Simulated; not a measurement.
# BaPtGe3, PBE: a self-consistent calculation at fixed positions

Program: an electronic-structure code (development build), plane waves with its own PAW datasets. The cell is a slab in vacuum. It was generated, and needn't be a real material.

## Input

Lengths are in Å, energies in eV and positions fractional. Keys for the starting density, mixing and convergence are left out.

```yaml
crystal:
  lattice:
    - [6.614919, 0.0, 0.0]
    - [-0.024171, 6.096444, 0.0]
    - [0.0, 0.0, 18.07448391]
  atoms:
    - { symbol: Ba, position: [0.205241, 0.133358, 0.48475168] }
    - { symbol: Pt, position: [0.763086, 0.956451, 0.52972378] }
    - { symbol: Ge, position: [0.71321, 0.224413, 0.47027622] }
    - { symbol: Ge, position: [0.482916, 0.621091, 0.49510367] }
    - { symbol: Ge, position: [0.973582, 0.597879, 0.49497652] }
kpoints:
  mp_grid: { grid: [3, 3, 1], shift: [0.5, 0.0, 0.0] }
magnetization:
  spin_polarized: false
scf:
  occupations: { method: gaussian, width: 0.0902 }
  lower_state_search: "off"
hamiltonian:
  pseudopotentials: { kind: paw }
  xc: pbe
efield:
  axis: 3
  dipole_correction: true
basis:
  ecutwfc: 420
```

## Result

- Free energy: -31354.3460 eV per cell, -6270.8692 eV per atom (its zero depends on the PAW datasets)
- Energy extrapolated to zero smearing: -31354.3387 eV per cell
- Valence electrons: 70
- k-points at the start of the run: 5
- Spin: not polarised

Electrons near each atom are the smooth valence density's integral over a sphere (radii in Å: Ba 1.40, Pt 1.40, Ge 1.40). The spheres may overlap, only waves up to 11 Å⁻¹ are summed, and the values aren't ionic charges.

| Atom | Electrons |
|---|---|
| Ba 1 | 7.35 |
| Pt 2 | 17.28 |
| Ge 3 | 13.66 |
| Ge 4 | 12.50 |
| Ge 5 | 12.60 |

Long-wave Fourier components of the smooth valence density, as its integral over the cell times exp(-iG·r), in electrons:

| h k l | d, Å | Re | Im |
|---|---|---|---|
| 0 0 1 | 18.075 | -68.2 | -1.01 |
| 0 0 2 | 9.037 | 63.2 | 1.93 |
| 1 0 0 | 6.615 | 0.41 | 22.1 |
| 1 0 1 | 6.212 | -1.67 | -20.9 |
| 1 0 -1 | 6.212 | 0.90 | -22.1 |
| 0 1 0 | 6.096 | 2.62 | 2.43 |
| 0 0 3 | 6.025 | -55.9 | -2.72 |
| 0 1 1 | 5.777 | -5.24 | 0.01 |
| 0 1 -1 | 5.777 | 0.84 | -5.24 |
| 1 0 2 | 5.338 | 2.69 | 18.4 |
| 1 0 -2 | 5.338 | -2.02 | 20.7 |
| 0 1 2 | 5.054 | 6.72 | -1.82 |
| 0 1 -2 | 5.054 | -4.71 | 8.09 |
| 0 0 4 | 4.519 | 47.5 | 3.40 |

This state isn't known to be the ground state.
